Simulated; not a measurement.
# O8Ta2Lu2, a composed functional: a self-consistent calculation at fixed positions

Program: an electronic-structure code (development build), plane waves with its own PAW datasets. The cell is a known structure type with other elements put in, at an estimated volume. It was generated, and needn't be a real material.

## Input

Lengths are in Å, energies in eV and positions fractional. Keys for the starting density, mixing and convergence are left out.

```yaml
crystal:
  lattice:
    - [4.878263, 0.0, 0.0]
    - [0.0, 5.832536, 0.0]
    - [-0.129535, 0.0, 5.206797]
  atoms:
    - { symbol: O, position: [0.23977, 0.11908, 0.59863] }
    - { symbol: O, position: [0.76023, 0.11908, 0.90137] }
    - { symbol: O, position: [0.76023, 0.88092, 0.40137] }
    - { symbol: O, position: [0.23977, 0.88092, 0.09863] }
    - { symbol: O, position: [0.28482, 0.39701, 0.06319] }
    - { symbol: O, position: [0.71518, 0.39701, 0.43681] }
    - { symbol: O, position: [0.71518, 0.60299, 0.93681] }
    - { symbol: O, position: [0.28482, 0.60299, 0.56319] }
    - { symbol: Ta, position: [0.5, 0.67397, 0.25] }
    - { symbol: Ta, position: [0.5, 0.32603, 0.75] }
    - { symbol: Lu, position: [0.0, 0.17845, 0.25] }
    - { symbol: Lu, position: [0.0, 0.82155, 0.75] }
kpoints:
  mp_grid: { grid: [4, 3, 4], shift: [0.0, 0.0, 0.0] }
magnetization:
  spin_polarized: false
scf:
  occupations: { method: tetrahedron }
  lower_state_search: "off"
hamiltonian:
  pseudopotentials: { kind: paw }
  xc:
    exchange: { pbe: { weight: 1.0, kappa: 0.475, mu: 0.1085 } }
    correlation: lda
basis:
  ecutwfc: 420
```

## Result

- Free energy: -53551.2529 eV per cell, -4462.6044 eV per atom (its zero depends on the PAW datasets)
- Valence electrons: 124
- k-points at the start of the run: 20
- Spin: not polarised

Electrons near each atom are the smooth valence density's integral over a sphere (radii in Å: O 0.95, Ta 1.40, Lu 1.40). The spheres may overlap, only waves up to 11 Å⁻¹ are summed, and the values aren't ionic charges.

| Atom | Electrons |
|---|---|
| O 1 | 5.81 |
| O 2 | 5.81 |
| O 3 | 5.81 |
| O 4 | 5.81 |
| O 5 | 5.81 |
| O 6 | 5.81 |
| O 7 | 5.81 |
| O 8 | 5.81 |
| Ta 9 | 11.81 |
| Ta 10 | 11.81 |
| Lu 11 | 23.24 |
| Lu 12 | 23.24 |

Long-wave Fourier components of the smooth valence density, as its integral over the cell times exp(-iG·r), in electrons:

| h k l | d, Å | Re | Im |
|---|---|---|---|
| 0 1 0 | 5.832 | 8.25 | 0.00 |
| 1 0 0 | 4.877 | 19.9 | 0.00 |
| 0 1 1 | 3.884 | -17.3 | 0.00 |
| 0 1 -1 | 3.884 | 17.3 | 0.00 |
| 1 1 0 | 3.741 | 28.4 | 0.00 |
| 1 -1 0 | 3.741 | 28.4 | 0.00 |
| 1 1 -1 | 3.066 | 41.8 | 0.00 |
| 1 -1 -1 | 3.066 | -41.8 | 0.00 |
| 1 1 1 | 3.011 | -40.9 | 0.00 |
| 1 -1 1 | 3.011 | 40.9 | 0.00 |
| 0 2 0 | 2.916 | -22.1 | 0.00 |
| 0 0 2 | 2.603 | -25.5 | 0.00 |
| 0 2 1 | 2.544 | -17.6 | 0.00 |
| 0 2 -1 | 2.544 | 17.6 | 0.00 |

This state isn't known to be the ground state.
